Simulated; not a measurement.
# Co2C2O6, a composed functional: a self-consistent calculation at fixed positions

Program: an electronic-structure code (development build), plane waves with its own PAW datasets. The cell is a known structure type with other elements put in, at an estimated volume. It was generated, and needn't be a real material.

## Input

Lengths are in Å, energies in eV and positions fractional. Keys for the starting density, mixing and convergence are left out.

```yaml
crystal:
  lattice:
    - [2.34565926, 4.06279736, 0.0]
    - [-2.34565926, 4.06279736, 0.0]
    - [0.0, -2.70853191, 5.08561313]
  atoms:
    - { symbol: Co, position: [0.0, 0.0, 0.0] }
    - { symbol: Co, position: [0.5, 0.5, 0.5] }
    - { symbol: C, position: [0.25, 0.25, 0.75] }
    - { symbol: C, position: [0.75, 0.75, 0.25] }
    - { symbol: O, position: [0.523, 0.977, 0.75] }
    - { symbol: O, position: [0.25, 0.523, 0.75] }
    - { symbol: O, position: [0.977, 0.25, 0.75] }
    - { symbol: O, position: [0.477, 0.023, 0.25] }
    - { symbol: O, position: [0.75, 0.477, 0.25] }
    - { symbol: O, position: [0.023, 0.75, 0.25] }
kpoints:
  mp_grid: { grid: [5, 5, 4], shift: [0.5, 0.5, 0.0] }
magnetization:
  spin_polarized: false
scf:
  occupations: { method: fermi_dirac }
  lower_state_search: "off"
hamiltonian:
  pseudopotentials: { kind: paw }
  xc: { exchange: { rpw86: 0.85, slater: 0.15 }, correlation: pbe }
basis:
  ecutwfc: 420
```

## Result

- Free energy: -14183.5544 eV per cell, -1418.3554 eV per atom (its zero depends on the PAW datasets)
- Energy extrapolated to zero smearing: -14183.4048 eV per cell
- Valence electrons: 78
- k-points at the start of the run: 33
- Spin: not polarised

Electrons near each atom are the smooth valence density's integral over a sphere (radii in Å: Co 1.39, C 1.06, O 0.95). The spheres may overlap, only waves up to 11 Å⁻¹ are summed, and the values aren't ionic charges.

| Atom | Electrons |
|---|---|
| Co 1 | 16.40 |
| Co 2 | 16.40 |
| C 3 | 6.01 |
| C 4 | 6.01 |
| O 5 | 5.94 |
| O 6 | 5.94 |
| O 7 | 5.94 |
| O 8 | 5.94 |
| O 9 | 5.94 |
| O 10 | 5.94 |

Long-wave Fourier components of the smooth valence density, as its integral over the cell times exp(-iG·r), in electrons:

| h k l | d, Å | Re | Im |
|---|---|---|---|
| 0 1 -1 | 3.586 | 15.3 | 0.00 |
| 1 0 -1 | 3.586 | 15.3 | 0.00 |
| 1 1 0 | 3.586 | 15.3 | 0.00 |
| 0 1 1 | 2.781 | 33.6 | 0.00 |
| 1 0 1 | 2.781 | 33.6 | 0.00 |
| 1 1 -2 | 2.781 | 33.6 | 0.00 |
| 0 0 2 | 2.543 | -3.99 | 0.00 |
| 1 2 -1 | 2.346 | 15.5 | 0.00 |
| 1 -1 0 | 2.346 | 15.5 | 0.00 |
| 2 1 -1 | 2.346 | 15.5 | 0.00 |
| 1 2 -2 | 2.130 | 14.8 | 0.00 |
| 1 -1 1 | 2.130 | -14.8 | 0.00 |
| 1 -1 -1 | 2.130 | 14.8 | 0.00 |
| 1 2 0 | 2.130 | -14.8 | 0.00 |

This state isn't known to be the ground state.
